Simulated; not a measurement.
# C2Cl2F4Zn2, a composed functional: a self-consistent calculation at fixed positions

Program: an electronic-structure code (development build), plane waves with its own PAW datasets. The cell is a known structure type with other elements put in, then strained and with its atoms displaced. It was generated, and needn't be a real material.

## Input

Lengths are in Å, energies in eV and positions fractional. Keys for the starting density, mixing and convergence are left out.

```yaml
crystal:
  lattice:
    - [2.858937, 2.840514, -0.023528]
    - [2.840115, -2.821468, 0.005325]
    - [0.852854, 0.04886, -9.276561]
  atoms:
    - { symbol: C, position: [0.637807, 0.34245, 0.505777] }
    - { symbol: C, position: [0.367267, 0.616343, 0.503682] }
    - { symbol: Cl, position: [0.284783, 0.273027, 0.886479] }
    - { symbol: Cl, position: [0.739814, 0.739835, 0.117188] }
    - { symbol: F, position: [0.808158, 0.343044, 0.615587] }
    - { symbol: F, position: [0.639085, 0.202735, 0.396059] }
    - { symbol: F, position: [0.205802, 0.655095, 0.387002] }
    - { symbol: F, position: [0.323987, 0.788142, 0.602906] }
    - { symbol: Zn, position: [0.767357, 0.773544, 0.776153] }
    - { symbol: Zn, position: [0.22613, 0.200925, 0.228911] }
kpoints:
  mp_grid: { grid: [5, 5, 2], shift: [0.0, 0.5, 0.0] }
magnetization:
  spin_polarized: false
scf:
  occupations: { method: fermi_dirac }
  lower_state_search: "off"
hamiltonian:
  pseudopotentials: { kind: paw }
  xc:
    exchange: { pbe: { weight: 1.0, kappa: 0.905, mu: 0.1023 } }
    correlation: { pbe: { weight: 1.0, beta: 0.077 } }
basis:
  ecutwfc: 420
```

## Result

- Free energy: -12294.4316 eV per cell, -1229.4432 eV per atom (its zero depends on the PAW datasets)
- Energy extrapolated to zero smearing: -12294.3585 eV per cell
- Valence electrons: 74
- k-points at the start of the run: 26
- Spin: not polarised

Electrons near each atom are the smooth valence density's integral over a sphere (radii in Å: C 1.06, Cl 1.28, F 0.96, Zn 1.40). The spheres may overlap, only waves up to 11 Å⁻¹ are summed, and the values aren't ionic charges.

| Atom | Electrons |
|---|---|
| C 1 | 6.10 |
| C 2 | 6.00 |
| Cl 3 | 6.07 |
| Cl 4 | 6.07 |
| F 5 | 6.91 |
| F 6 | 7.03 |
| F 7 | 6.87 |
| F 8 | 7.04 |
| Zn 9 | 10.76 |
| Zn 10 | 10.75 |

Long-wave Fourier components of the smooth valence density, as its integral over the cell times exp(-iG·r), in electrons:

| h k l | d, Å | Re | Im |
|---|---|---|---|
| 0 0 1 | 9.273 | -15.0 | 0.10 |
| 0 0 2 | 4.637 | -7.03 | 0.22 |
| 1 0 0 | 4.019 | -5.34 | -0.73 |
| 0 1 0 | 3.996 | -3.82 | -0.01 |
| 1 0 1 | 3.792 | -8.43 | 1.16 |
| 0 1 1 | 3.752 | -6.35 | -1.36 |
| 0 1 -1 | 3.593 | 17.8 | 2.51 |
| 1 0 -1 | 3.592 | 18.7 | 0.93 |
| 1 0 2 | 3.155 | -2.65 | -2.34 |
| 0 1 2 | 3.120 | -3.48 | -0.61 |
| 0 0 3 | 3.091 | -5.92 | 0.78 |
| 0 1 -2 | 2.942 | -9.54 | -0.29 |
| 1 0 -2 | 2.931 | -9.43 | 1.37 |
| 1 1 0 | 2.837 | -4.36 | 0.40 |

This state isn't known to be the ground state.
